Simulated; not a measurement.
# RbO8AuSe2, PBE: a self-consistent calculation at fixed positions

Program: an electronic-structure code (development build), plane waves with its own PAW datasets. The cell is strained, with displaced atoms. It was generated, and needn't be a real material.

## Input

Lengths are in Å, energies in eV and positions fractional. Keys for the starting density, mixing and convergence are left out.

```yaml
crystal:
  lattice:
    - [-0.007324, 5.193352, 0.092212]
    - [5.265245, -2.604233, -0.1644]
    - [3.357604, -0.121392, -6.874441]
  atoms:
    - { symbol: Rb, position: [0.501747, 0.001143, 0.500269] }
    - { symbol: O, position: [0.687122, 0.359288, 0.078745] }
    - { symbol: O, position: [0.326584, 0.646756, 0.932155] }
    - { symbol: Au, position: [0.004447, 0.016815, 0.989406] }
    - { symbol: O, position: [0.367689, 0.234335, 0.790438] }
    - { symbol: O, position: [0.145298, 0.7781, 0.200231] }
    - { symbol: O, position: [0.637473, 0.759027, 0.213145] }
    - { symbol: O, position: [0.86735, 0.239046, 0.789305] }
    - { symbol: Se, position: [0.706224, 0.395156, 0.845027] }
    - { symbol: Se, position: [0.294893, 0.604424, 0.157741] }
    - { symbol: O, position: [0.856845, 0.70942, 0.669798] }
    - { symbol: O, position: [0.143585, 0.294675, 0.333589] }
kpoints:
  mp_grid: { grid: [4, 4, 3], shift: [0.0, 0.0, 0.0] }
magnetization:
  spin_polarized: false
scf:
  occupations: { method: fermi_dirac }
  lower_state_search: "off"
hamiltonian:
  pseudopotentials: { kind: paw }
  xc: pbe
basis:
  ecutwfc: 420
```

## Result

- Free energy: -31882.1736 eV per cell, -2656.8478 eV per atom (its zero depends on the PAW datasets)
- Energy extrapolated to zero smearing: -31882.1735 eV per cell
- Valence electrons: 108
- k-points at the start of the run: 26
- Spin: not polarised

Electrons near each atom are the smooth valence density's integral over a sphere (radii in Å: Rb 1.40, O 0.95, Au 1.40, Se 1.40). The spheres may overlap, only waves up to 11 Å⁻¹ are summed, and the values aren't ionic charges.

| Atom | Electrons |
|---|---|
| Rb 1 | 7.45 |
| O 2 | 5.64 |
| O 3 | 5.75 |
| Au 4 | 18.23 |
| O 5 | 5.75 |
| O 6 | 5.81 |
| O 7 | 5.69 |
| O 8 | 5.85 |
| Se 9 | 17.99 |
| Se 10 | 18.29 |
| O 11 | 5.82 |
| O 12 | 5.84 |

Long-wave Fourier components of the smooth valence density, as its integral over the cell times exp(-iG·r), in electrons:

| h k l | d, Å | Re | Im |
|---|---|---|---|
| 0 0 1 | 6.794 | 35.8 | 0.74 |
| 0 1 1 | 5.096 | 14.5 | 0.03 |
| 0 1 0 | 4.676 | -6.61 | -1.51 |
| 1 0 0 | 4.564 | 3.63 | -0.30 |
| 1 -1 0 | 4.514 | 0.99 | 1.04 |
| 1 -1 -1 | 4.290 | -14.8 | -0.12 |
| 1 0 1 | 4.181 | -13.5 | 0.74 |
| 0 1 2 | 3.661 | 46.3 | 0.54 |
| 1 0 -1 | 3.489 | 28.9 | -1.69 |
| 0 0 2 | 3.397 | -6.81 | 1.20 |
| 1 -1 1 | 3.387 | 26.2 | 1.29 |
| 0 1 -1 | 3.222 | -23.2 | -1.85 |
| 1 -1 -2 | 3.118 | -0.18 | -0.88 |
| 1 0 2 | 3.019 | -2.03 | 0.56 |

This state isn't known to be the ground state.
